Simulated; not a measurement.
# Pt4I2Al, a composed functional: a self-consistent calculation at fixed positions

Program: an electronic-structure code (development build), plane waves with its own PAW datasets. The cell is a crystal's, with a point defect. It was generated, and needn't be a real material.

## Input

Lengths are in Å, energies in eV and positions fractional. Keys for the starting density, mixing and convergence are left out.

```yaml
crystal:
  lattice:
    - [-0.011228, 4.136518, -0.013906]
    - [4.149276, -0.011228, -0.046188]
    - [2.1805, 2.096207, -9.840411]
  atoms:
    - { symbol: Pt, position: [0.996312, 0.001983, 0.996498] }
    - { symbol: I, position: [0.187787, 0.186053, 0.635954] }
    - { symbol: I, position: [0.821827, 0.828548, 0.364918] }
    - { symbol: Pt, position: [0.576611, 0.099503, 0.825784] }
    - { symbol: Pt, position: [0.083803, 0.588695, 0.820646] }
    - { symbol: Pt, position: [0.414302, 0.91309, 0.178122] }
    - { symbol: Al, position: [0.507435, 0.502306, 0.995656] }
kpoints:
  mp_grid: { grid: [5, 5, 2], shift: [0.0, 0.5, 0.0] }
magnetization:
  spin_polarized: false
scf:
  occupations: { method: cold, width: 0.0742 }
  lower_state_search: "off"
hamiltonian:
  pseudopotentials: { kind: paw }
  xc: { exchange: b88, correlation: none }
basis:
  ecutwfc: 420
```

## Result

- Free energy: -65172.2722 eV per cell, -9310.3246 eV per atom (its zero depends on the PAW datasets)
- Energy extrapolated to zero smearing: -65172.2715 eV per cell
- Valence electrons: 109
- k-points at the start of the run: 26
- Spin: not polarised

Electrons near each atom are the smooth valence density's integral over a sphere (radii in Å: Pt 1.40, I 1.40, Al 1.40). The spheres may overlap, only waves up to 11 Å⁻¹ are summed, and the values aren't ionic charges.

| Atom | Electrons |
|---|---|
| Pt 1 | 17.05 |
| I 2 | 15.12 |
| I 3 | 15.07 |
| Pt 4 | 17.08 |
| Pt 5 | 17.04 |
| Pt 6 | 16.89 |
| Al 7 | 2.08 |

Long-wave Fourier components of the smooth valence density, as its integral over the cell times exp(-iG·r), in electrons:

| h k l | d, Å | Re | Im |
|---|---|---|---|
| 0 0 1 | 9.808 | 21.1 | 15.7 |
| 0 0 2 | 4.904 | -14.2 | 12.7 |
| 0 1 1 | 4.077 | 34.1 | -8.88 |
| 1 0 1 | 4.053 | 11.5 | 7.37 |
| 1 0 0 | 4.042 | 10.6 | -7.18 |
| 0 1 0 | 4.040 | 34.0 | 5.57 |
| 0 1 2 | 3.539 | -9.89 | -10.8 |
| 1 0 2 | 3.507 | -8.98 | 13.8 |
| 1 0 -1 | 3.485 | -10.1 | -11.5 |
| 0 1 -1 | 3.468 | -11.7 | 12.8 |
| 0 0 3 | 3.269 | -4.07 | -1.22 |
| 1 -1 0 | 2.937 | -1.05 | -1.12 |
| 1 1 1 | 2.921 | -1.20 | -1.18 |
| 0 1 3 | 2.883 | 17.7 | -2.26 |

This state isn't known to be the ground state.
